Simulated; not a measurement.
# S6Rb4, r2SCAN: a self-consistent calculation at fixed positions

Program: an electronic-structure code (development build), plane waves with its own PAW datasets. The cell matches entry 1527164 of the Crystallography Open Database, at 1.050 times its volume per atom.

## Input

Lengths are in Å, energies in eV and positions fractional. Keys for the starting density, mixing and convergence are left out.

```yaml
crystal:
  lattice:
    - [3.81766948, 5.27197137, 0.0]
    - [3.81766948, -5.27197137, 0.0]
    - [0.0, 0.0, -7.89550758]
  atoms:
    - { symbol: S, position: [0.0629, 0.3855, 0.1508] }
    - { symbol: S, position: [0.9371, 0.6145, 0.6508] }
    - { symbol: S, position: [0.6145, 0.9371, 0.1508] }
    - { symbol: S, position: [0.3855, 0.0629, 0.6508] }
    - { symbol: Rb, position: [0.57, 0.43, 0.3167] }
    - { symbol: Rb, position: [0.43, 0.57, 0.8167] }
    - { symbol: Rb, position: [0.1049, 0.8951, 0.0391] }
    - { symbol: Rb, position: [0.8951, 0.1049, 0.5391] }
    - { symbol: S, position: [0.7947, 0.2053, 0.0] }
    - { symbol: S, position: [0.2053, 0.7947, 0.5] }
kpoints:
  mp_grid: { grid: [3, 3, 3], shift: [0.5, 0.5, 0.0] }
magnetization:
  spin_polarized: false
scf:
  occupations: { method: gaussian, width: 0.028 }
  lower_state_search: "off"
hamiltonian:
  pseudopotentials: { kind: paw }
  xc: r2scan
basis:
  ecutwfc: 500
```

## Result

- Free energy: -18556.3580 eV per cell, -1855.6358 eV per atom (its zero depends on the PAW datasets)
- Energy extrapolated to zero smearing: -18556.3580 eV per cell
- Valence electrons: 72
- k-points at the start of the run: 8
- Spin: not polarised

Electrons near each atom are the smooth valence density's integral over a sphere (radii in Å: S 1.32, Rb 1.40). The spheres may overlap, only waves up to 11 Å⁻¹ are summed, and the values aren't ionic charges.

| Atom | Electrons |
|---|---|
| S 1 | 5.33 |
| S 2 | 5.33 |
| S 3 | 5.33 |
| S 4 | 5.33 |
| Rb 5 | 7.45 |
| Rb 6 | 7.45 |
| Rb 7 | 7.47 |
| Rb 8 | 7.47 |
| S 9 | 5.39 |
| S 10 | 5.39 |

Long-wave Fourier components of the smooth valence density, as its integral over the cell times exp(-iG·r), in electrons:

| h k l | d, Å | Re | Im |
|---|---|---|---|
| 0 1 0 | 6.184 | 2.94 | 0.00 |
| 1 0 0 | 6.184 | 2.94 | 0.00 |
| 1 -1 0 | 5.272 | -4.23 | 0.00 |
| 0 1 1 | 4.869 | -5.03 | 0.13 |
| 0 1 -1 | 4.869 | 5.03 | 0.13 |
| 1 0 1 | 4.869 | 5.03 | -0.13 |
| 1 0 -1 | 4.869 | -5.03 | -0.13 |
| 1 -1 1 | 4.384 | 0.83 | 5.52 |
| 1 -1 -1 | 4.384 | -0.83 | 5.52 |
| 0 0 2 | 3.948 | 4.85 | -11.4 |
| 1 1 0 | 3.818 | 14.4 | 0.00 |
| 0 1 2 | 3.328 | 13.4 | -10.7 |
| 0 1 -2 | 3.328 | 13.4 | 10.7 |
| 1 0 2 | 3.328 | 13.4 | -10.7 |

This state isn't known to be the ground state.
